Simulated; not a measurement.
# Er2Cs2Se6Zn2, PBE: a self-consistent calculation at fixed positions

Program: an electronic-structure code (development build), plane waves with its own PAW datasets. The cell is strained, with displaced atoms. It was generated, and needn't be a real material.

## Input

Lengths are in Å, energies in eV and positions fractional. Keys for the starting density, mixing and convergence are left out.

```yaml
crystal:
  lattice:
    - [4.226647, -0.03793, 0.010128]
    - [2.186187, -8.216423, -0.072072]
    - [-0.026712, -0.105905, -11.234869]
  atoms:
    - { symbol: Er, position: [0.968854, 0.982285, 0.98908] }
    - { symbol: Er, position: [0.985086, 0.022832, 0.476687] }
    - { symbol: Cs, position: [0.74589, 0.515723, 0.75427] }
    - { symbol: Cs, position: [0.263432, 0.468155, 0.238969] }
    - { symbol: Se, position: [0.333052, 0.236546, 0.929384] }
    - { symbol: Se, position: [0.616651, 0.749433, 0.450698] }
    - { symbol: Se, position: [0.591351, 0.757906, 0.026695] }
    - { symbol: Se, position: [0.385012, 0.233613, 0.552486] }
    - { symbol: Se, position: [0.995013, 0.90783, 0.776059] }
    - { symbol: Se, position: [0.989341, 0.063417, 0.25731] }
    - { symbol: Zn, position: [0.428426, 0.07461, 0.744336] }
    - { symbol: Zn, position: [0.56512, 0.88536, 0.254617] }
kpoints:
  mp_grid: { grid: [5, 3, 2], shift: [0.0, 0.0, 0.0] }
magnetization:
  spin_polarized: false
scf:
  occupations: { method: fermi_dirac }
  lower_state_search: "off"
hamiltonian:
  pseudopotentials: { kind: paw }
  xc: pbe
basis:
  ecutwfc: 420
```

## Result

- Free energy: -74980.2690 eV per cell, -6248.3557 eV per atom (its zero depends on the PAW datasets)
- Energy extrapolated to zero smearing: -74979.6565 eV per cell
- Valence electrons: 182
- k-points at the start of the run: 16
- Spin: not polarised

Electrons near each atom are the smooth valence density's integral over a sphere (radii in Å: Er 1.40, Cs 1.40, Se 1.40, Zn 1.40). The spheres may overlap, only waves up to 11 Å⁻¹ are summed, and the values aren't ionic charges.

| Atom | Electrons |
|---|---|
| Er 1 | 20.02 |
| Er 2 | 19.99 |
| Cs 3 | 6.68 |
| Cs 4 | 6.67 |
| Se 5 | 15.00 |
| Se 6 | 14.96 |
| Se 7 | 14.98 |
| Se 8 | 15.05 |
| Se 9 | 15.18 |
| Se 10 | 15.19 |
| Zn 11 | 11.26 |
| Zn 12 | 11.15 |

Long-wave Fourier components of the smooth valence density, as its integral over the cell times exp(-iG·r), in electrons:

| h k l | d, Å | Re | Im |
|---|---|---|---|
| 0 0 1 | 11.233 | 1.89 | 2.61 |
| 0 1 0 | 8.195 | 74.3 | 3.48 |
| 0 1 1 | 6.681 | 14.8 | 6.91 |
| 0 1 -1 | 6.562 | -13.1 | 8.07 |
| 0 0 2 | 5.617 | 21.2 | 19.3 |
| 0 1 2 | 4.674 | 4.56 | 13.2 |
| 0 1 -2 | 4.593 | 11.4 | -11.6 |
| 1 1 0 | 4.110 | -0.99 | -1.15 |
| 0 2 0 | 4.098 | 12.1 | 0.58 |
| 1 0 0 | 4.075 | 4.89 | 1.75 |
| 0 2 1 | 3.873 | 1.23 | 8.83 |
| 1 1 -1 | 3.860 | 15.7 | 10.5 |
| 1 1 1 | 3.860 | -15.2 | -4.35 |
| 1 0 -1 | 3.842 | -6.80 | 0.44 |

This state isn't known to be the ground state.
